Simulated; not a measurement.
# Al8Cu4Ce4, PBE: a self-consistent calculation at fixed positions

Program: an electronic-structure code (development build), plane waves with its own PAW datasets. The cell is a known structure type with other elements put in, then strained and with its atoms displaced. It was generated, and needn't be a real material.

## Input

Lengths are in Å, energies in eV and positions fractional. Keys for the starting density, mixing and convergence are left out.

```yaml
crystal:
  lattice:
    - [4.075461, -0.038167, 4.804752]
    - [-0.054008, 6.899493, -0.010238]
    - [-4.521499, 0.027077, 4.813661]
  atoms:
    - { symbol: Al, position: [0.572927, 0.227721, 0.992663] }
    - { symbol: Al, position: [0.416999, 0.738876, 0.50398] }
    - { symbol: Al, position: [0.397579, 0.760548, 0.006072] }
    - { symbol: Al, position: [0.581179, 0.269435, 0.490378] }
    - { symbol: Al, position: [0.085092, 0.380233, 0.233451] }
    - { symbol: Al, position: [0.910003, 0.883709, 0.268095] }
    - { symbol: Al, position: [0.919095, 0.63022, 0.768532] }
    - { symbol: Al, position: [0.078202, 0.121393, 0.71428] }
    - { symbol: Cu, position: [0.897669, 0.140752, 0.064861] }
    - { symbol: Cu, position: [0.113288, 0.659138, 0.440328] }
    - { symbol: Cu, position: [0.090328, 0.826114, 0.916873] }
    - { symbol: Cu, position: [0.912109, 0.357768, 0.555013] }
    - { symbol: Ce, position: [0.284283, 0.04397, 0.284317] }
    - { symbol: Ce, position: [0.696912, 0.53526, 0.197781] }
    - { symbol: Ce, position: [0.687127, 0.934805, 0.72558] }
    - { symbol: Ce, position: [0.29753, 0.436749, 0.810515] }
kpoints:
  mp_grid: { grid: [3, 3, 3], shift: [0.0, 0.5, 0.5] }
magnetization:
  spin_polarized: false
scf:
  occupations: { method: fermi_dirac }
  lower_state_search: "off"
hamiltonian:
  pseudopotentials: { kind: paw }
  xc: pbe
basis:
  ecutwfc: 420
```

## Result

- Free energy: -57094.7411 eV per cell, -3568.4213 eV per atom (its zero depends on the PAW datasets)
- Energy extrapolated to zero smearing: -57094.3915 eV per cell
- Valence electrons: 148
- k-points at the start of the run: 14
- Spin: not polarised

Electrons near each atom are the smooth valence density's integral over a sphere (radii in Å: Al 1.40, Cu 1.40, Ce 1.40). The spheres may overlap, only waves up to 11 Å⁻¹ are summed, and the values aren't ionic charges.

| Atom | Electrons |
|---|---|
| Al 1 | 2.49 |
| Al 2 | 2.55 |
| Al 3 | 2.55 |
| Al 4 | 2.32 |
| Al 5 | 2.45 |
| Al 6 | 2.41 |
| Al 7 | 2.72 |
| Al 8 | 2.38 |
| Cu 9 | 18.98 |
| Cu 10 | 19.03 |
| Cu 11 | 19.09 |
| Cu 12 | 19.01 |
| Ce 13 | 9.72 |
| Ce 14 | 9.67 |
| Ce 15 | 9.71 |
| Ce 16 | 9.69 |

Long-wave Fourier components of the smooth valence density, as its integral over the cell times exp(-iG·r), in electrons:

| h k l | d, Å | Re | Im |
|---|---|---|---|
| 0 1 0 | 6.899 | -1.34 | 2.83 |
| 0 0 1 | 6.562 | 1.39 | 1.18 |
| 1 0 0 | 6.260 | 46.1 | -2.09 |
| 1 0 1 | 4.809 | -0.90 | 4.30 |
| 0 1 1 | 4.778 | 23.2 | -0.62 |
| 0 1 -1 | 4.731 | 31.0 | 0.03 |
| 1 -1 0 | 4.667 | -24.0 | 0.26 |
| 1 1 0 | 4.605 | 23.0 | 3.20 |
| 1 0 -1 | 4.293 | -2.42 | 2.30 |
| 1 -1 1 | 3.951 | 19.1 | 0.30 |
| 1 1 1 | 3.939 | 11.4 | 1.13 |
| 1 -1 -1 | 3.671 | 38.4 | 0.53 |
| 1 1 -1 | 3.620 | 40.0 | 8.16 |
| 0 2 0 | 3.449 | -7.22 | 1.31 |

This state isn't known to be the ground state.
